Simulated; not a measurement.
# ZrRh3, r2SCAN: a self-consistent calculation at fixed positions

Program: an electronic-structure code (development build), plane waves with its own PAW datasets. The cell is strained, with displaced atoms. It was generated, and needn't be a real material.

## Input

Lengths are in Å, energies in eV and positions fractional. Keys for the starting density, mixing and convergence are left out.

```yaml
crystal:
  lattice:
    - [3.89707, -0.019138, 0.043591]
    - [-0.019138, 3.930221, 0.006782]
    - [0.043591, 0.006782, 3.961983]
  atoms:
    - { symbol: Zr, position: [0.990528, 0.992273, 0.995819] }
    - { symbol: Rh, position: [0.010007, 0.498772, 0.481729] }
    - { symbol: Rh, position: [0.519811, 0.989089, 0.517205] }
    - { symbol: Rh, position: [0.499909, 0.502777, 0.978709] }
kpoints:
  mp_grid: { grid: [5, 5, 5], shift: [0.0, 0.5, 0.5] }
magnetization:
  spin_polarized: false
scf:
  occupations: { method: fermi_dirac }
  lower_state_search: "off"
hamiltonian:
  pseudopotentials: { kind: paw }
  xc: r2scan
basis:
  ecutwfc: 500
```

## Result

- Free energy: -23443.7174 eV per cell, -5860.9293 eV per atom (its zero depends on the PAW datasets)
- Energy extrapolated to zero smearing: -23443.6671 eV per cell
- Valence electrons: 63
- k-points at the start of the run: 63
- Spin: not polarised

Electrons near each atom are the smooth valence density's integral over a sphere (radii in Å: Zr 1.40, Rh 1.40). The spheres may overlap, only waves up to 11 Å⁻¹ are summed, and the values aren't ionic charges.

| Atom | Electrons |
|---|---|
| Zr 1 | 10.24 |
| Rh 2 | 16.44 |
| Rh 3 | 16.46 |
| Rh 4 | 16.46 |

Long-wave Fourier components of the smooth valence density, as its integral over the cell times exp(-iG·r), in electrons:

| h k l | d, Å | Re | Im |
|---|---|---|---|
| 0 0 1 | 3.961 | -5.15 | 1.84 |
| 0 1 0 | 3.930 | -5.23 | 1.39 |
| 1 0 0 | 3.896 | -5.12 | 1.25 |
| 1 0 1 | 2.809 | -4.88 | -3.75 |
| 0 1 1 | 2.795 | -4.69 | 0.89 |
| 0 1 -1 | 2.785 | -4.45 | -1.21 |
| 1 -1 0 | 2.781 | -4.45 | 2.88 |
| 1 1 0 | 2.753 | -4.64 | 1.53 |
| 1 0 -1 | 2.747 | -4.40 | 3.09 |
| 1 -1 1 | 2.290 | 27.7 | -0.67 |
| 1 1 1 | 2.280 | 27.8 | 0.63 |
| 1 -1 -1 | 2.262 | 27.5 | -3.10 |
| 1 1 -1 | 2.242 | 27.1 | -1.78 |
| 0 0 2 | 1.981 | 22.2 | 1.99 |

This state isn't known to be the ground state.
